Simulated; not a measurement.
# As2Cr4, HSE06: a self-consistent calculation at fixed positions

Program: an electronic-structure code (development build), plane waves with its own PAW datasets. The cell is a known structure type with other elements put in, at an estimated volume. It was generated, and needn't be a real material.

## Input

Lengths are in Å, energies in eV and positions fractional. Keys for the starting density, mixing and convergence are left out.

```yaml
crystal:
  lattice:
    - [3.521077, 0.0, 0.0]
    - [0.0, 3.521077, 0.0]
    - [0.0, 0.0, 7.290332]
  atoms:
    - { symbol: As, position: [0.0, 0.5, 0.281] }
    - { symbol: As, position: [0.5, 0.0, 0.719] }
    - { symbol: Cr, position: [0.0, 0.0, 0.0], spin: 3.0 }
    - { symbol: Cr, position: [0.5, 0.5, 0.0], spin: -3.0 }
    - { symbol: Cr, position: [0.0, 0.5, 0.639], spin: 3.0 }
    - { symbol: Cr, position: [0.5, 0.0, 0.361], spin: -3.0 }
kpoints:
  mp_grid: { grid: [5, 5, 3], shift: [0, 0, 0] }
magnetization:
  spin_polarized: true
scf:
  occupations: { method: fermi_dirac }
hamiltonian:
  pseudopotentials: { kind: paw }
  xc: hse06
basis:
  ecutwfc: 420
```

## Result

- Free energy: -23222.2886 eV per cell, -3870.3814 eV per atom (its zero depends on the PAW datasets)
- Energy extrapolated to zero smearing: -23222.2732 eV per cell
- Valence electrons: 86
- k-points at the start of the run: 18
- Spin: collinear
- Total spin moment of the cell: about 0.0 μB

Electrons near each atom are the smooth valence density's integral over a sphere (radii in Å: As 1.40, Cr 1.40). The spheres may overlap, only waves up to 11 Å⁻¹ are summed, and the values aren't ionic charges. The spin moments are the program's own, from other spheres that don't overlap.

| Atom | Electrons | Spin moment, μB |
|---|---|---|
| As 1 | 14.47 | 0.10 |
| As 2 | 14.47 | -0.10 |
| Cr 3 | 13.48 | 3.42 |
| Cr 4 | 13.48 | -3.42 |
| Cr 5 | 13.27 | 3.35 |
| Cr 6 | 13.27 | -3.35 |

Long-wave Fourier components of the smooth valence density, as the integral over the cell of the density times exp(-iG·r), in electrons:

| h k l | d, Å | Re | Im |
|---|---|---|---|
| 0 0 1 | 7.290 | 3.90 | 0.00 |
| 0 0 2 | 3.645 | -3.49 | 0.00 |
| 0 1 1 | 3.171 | 0.00 | 5.56 |
| 0 1 -1 | 3.171 | 0.00 | -5.56 |
| 1 0 1 | 3.171 | 0.00 | -5.54 |
| 1 0 -1 | 3.171 | 0.00 | 5.54 |
| 0 1 2 | 2.533 | 0.00 | 9.56 |
| 0 1 -2 | 2.533 | 0.00 | -9.56 |
| 1 0 2 | 2.533 | 0.00 | -9.58 |
| 1 0 -2 | 2.533 | 0.00 | 9.58 |
| 1 1 0 | 2.490 | -17.6 | 0.00 |
| 1 -1 0 | 2.490 | -17.6 | 0.00 |
| 0 0 3 | 2.430 | 39.6 | 0.00 |
| 1 1 1 | 2.356 | 28.9 | 0.00 |

This state isn't known to be the ground state.
